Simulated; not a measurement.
# Ga4Na, r2SCAN: a self-consistent calculation at fixed positions

Program: an electronic-structure code (development build), plane waves with its own PAW datasets. The cell is strained, with displaced atoms. It was generated, and needn't be a real material.

## Input

Lengths are in Å, energies in eV and positions fractional. Keys for the starting density, mixing and convergence are left out.

```yaml
crystal:
  lattice:
    - [-0.008231, 4.308178, -0.028808]
    - [4.145709, -0.008231, 0.010225]
    - [2.055115, 2.188357, -5.751905]
  atoms:
    - { symbol: Ga, position: [0.722962, 0.237774, 0.515091] }
    - { symbol: Ga, position: [0.244285, 0.757904, 0.51878] }
    - { symbol: Na, position: [0.014117, 0.024172, 0.993706] }
    - { symbol: Ga, position: [0.381626, 0.387033, 0.22423] }
    - { symbol: Ga, position: [0.609522, 0.572761, 0.792863] }
kpoints:
  mp_grid: { grid: [5, 5, 3], shift: [0.5, 0.5, 0.5] }
magnetization:
  spin_polarized: false
scf:
  occupations: { method: fermi_dirac, width: 0.1464 }
  lower_state_search: "off"
hamiltonian:
  pseudopotentials: { kind: paw }
  xc: r2scan
basis:
  ecutwfc: 500
```

## Result

- Free energy: -16650.4503 eV per cell, -3330.0901 eV per atom (its zero depends on the PAW datasets)
- Energy extrapolated to zero smearing: -16650.4058 eV per cell
- Valence electrons: 61
- k-points at the start of the run: 38
- Spin: not polarised

Electrons near each atom are the smooth valence density's integral over a sphere (radii in Å: Ga 1.40, Na 1.40). The spheres may overlap, only waves up to 11 Å⁻¹ are summed, and the values aren't ionic charges.

| Atom | Electrons |
|---|---|
| Ga 1 | 12.02 |
| Ga 2 | 12.00 |
| Na 3 | 8.22 |
| Ga 4 | 12.08 |
| Ga 5 | 12.16 |

Long-wave Fourier components of the smooth valence density, as its integral over the cell times exp(-iG·r), in electrons:

| h k l | d, Å | Re | Im |
|---|---|---|---|
| 0 0 1 | 5.742 | -10.0 | 2.51 |
| 1 0 1 | 4.051 | -7.81 | 0.06 |
| 1 0 0 | 4.016 | -9.80 | -1.23 |
| 0 1 0 | 3.905 | -8.60 | -3.26 |
| 0 1 1 | 3.893 | -9.04 | -1.75 |
| 1 -1 0 | 2.993 | 6.39 | -2.98 |
| 1 1 1 | 2.981 | 6.49 | 0.31 |
| 1 0 2 | 2.881 | 12.2 | -0.48 |
| 0 0 2 | 2.871 | 7.70 | -1.47 |
| 1 0 -1 | 2.843 | 15.8 | 0.06 |
| 0 1 -1 | 2.819 | 11.7 | -0.20 |
| 0 1 2 | 2.806 | 17.1 | -0.59 |
| 1 -1 1 | 2.668 | 29.0 | -0.52 |
| 1 1 2 | 2.652 | 25.5 | -2.49 |

This state isn't known to be the ground state.
